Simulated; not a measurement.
# SrAs2Pd4, PBE with spin-orbit coupling: a self-consistent calculation at fixed positions

Program: an electronic-structure code (development build), plane waves with its own PAW datasets. The cell is a known structure type with other elements put in, at an estimated volume. It was generated, and needn't be a real material.

## Input

Lengths are in Å, energies in eV and positions fractional. Keys for the starting density, mixing and convergence are left out.

```yaml
crystal:
  lattice:
    - [2.150381, 3.724564, 0.0]
    - [-2.150381, 3.724564, 0.0]
    - [0.0, -2.483043, 7.99916]
  atoms:
    - { symbol: Sr, position: [0.0, 0.0, 0.0] }
    - { symbol: As, position: [0.2474, 0.2474, 0.7422] }
    - { symbol: As, position: [0.7526, 0.7526, 0.2578] }
    - { symbol: Pd, position: [0.1434, 0.1434, 0.4302] }
    - { symbol: Pd, position: [0.8566, 0.8566, 0.5698] }
    - { symbol: Pd, position: [0.4385, 0.4385, 0.3155] }
    - { symbol: Pd, position: [0.5615, 0.5615, 0.6845] }
kpoints:
  mp_grid: { grid: [5, 5, 3], shift: [0.0, 0.0, 0.0] }
magnetization:
  noncollinear: true
  spin_orbit: true
scf:
  occupations: { method: fermi_dirac }
hamiltonian:
  pseudopotentials: { kind: paw_fr }
  xc: pbe
basis:
  ecutwfc: 420
```

## Result

- Free energy: -41160.8630 eV per cell, -5880.1233 eV per atom (its zero depends on the PAW datasets)
- Energy extrapolated to zero smearing: -41160.7874 eV per cell
- Valence electrons: 112
- k-points at the start of the run: 24
- Spin: spinor wavefunctions, with every site's spin moment under 0.01 μB

Electrons near each atom are the smooth valence density's integral over a sphere (radii in Å: Sr 1.40, As 1.40, Pd 1.40). The spheres may overlap, only waves up to 11 Å⁻¹ are summed, and the values aren't ionic charges.

| Atom | Electrons |
|---|---|
| Sr 1 | 8.06 |
| As 2 | 14.26 |
| As 3 | 14.26 |
| Pd 4 | 17.47 |
| Pd 5 | 17.47 |
| Pd 6 | 17.49 |
| Pd 7 | 17.49 |

Long-wave Fourier components of the smooth valence density, as its integral over the cell times exp(-iG·r), in electrons:

| h k l | d, Å | Re | Im |
|---|---|---|---|
| 0 0 1 | 7.999 | -36.6 | 0.00 |
| 0 0 2 | 4.000 | -18.4 | 0.00 |
| 1 0 0 | 3.680 | -2.14 | 0.00 |
| 1 1 -1 | 3.680 | -2.14 | 0.00 |
| 0 1 0 | 3.680 | -2.14 | 0.00 |
| 1 0 -1 | 3.557 | -3.91 | 0.00 |
| 0 1 -1 | 3.557 | -3.91 | 0.00 |
| 1 1 0 | 3.557 | -3.91 | 0.00 |
| 1 0 1 | 3.164 | 4.46 | 0.00 |
| 1 1 -2 | 3.164 | 4.47 | 0.00 |
| 0 1 1 | 3.164 | 4.46 | 0.00 |
| 1 0 -2 | 2.942 | 9.47 | 0.00 |
| 0 1 -2 | 2.942 | 9.47 | 0.00 |
| 1 1 1 | 2.942 | 9.47 | 0.00 |

This state isn't known to be the ground state.
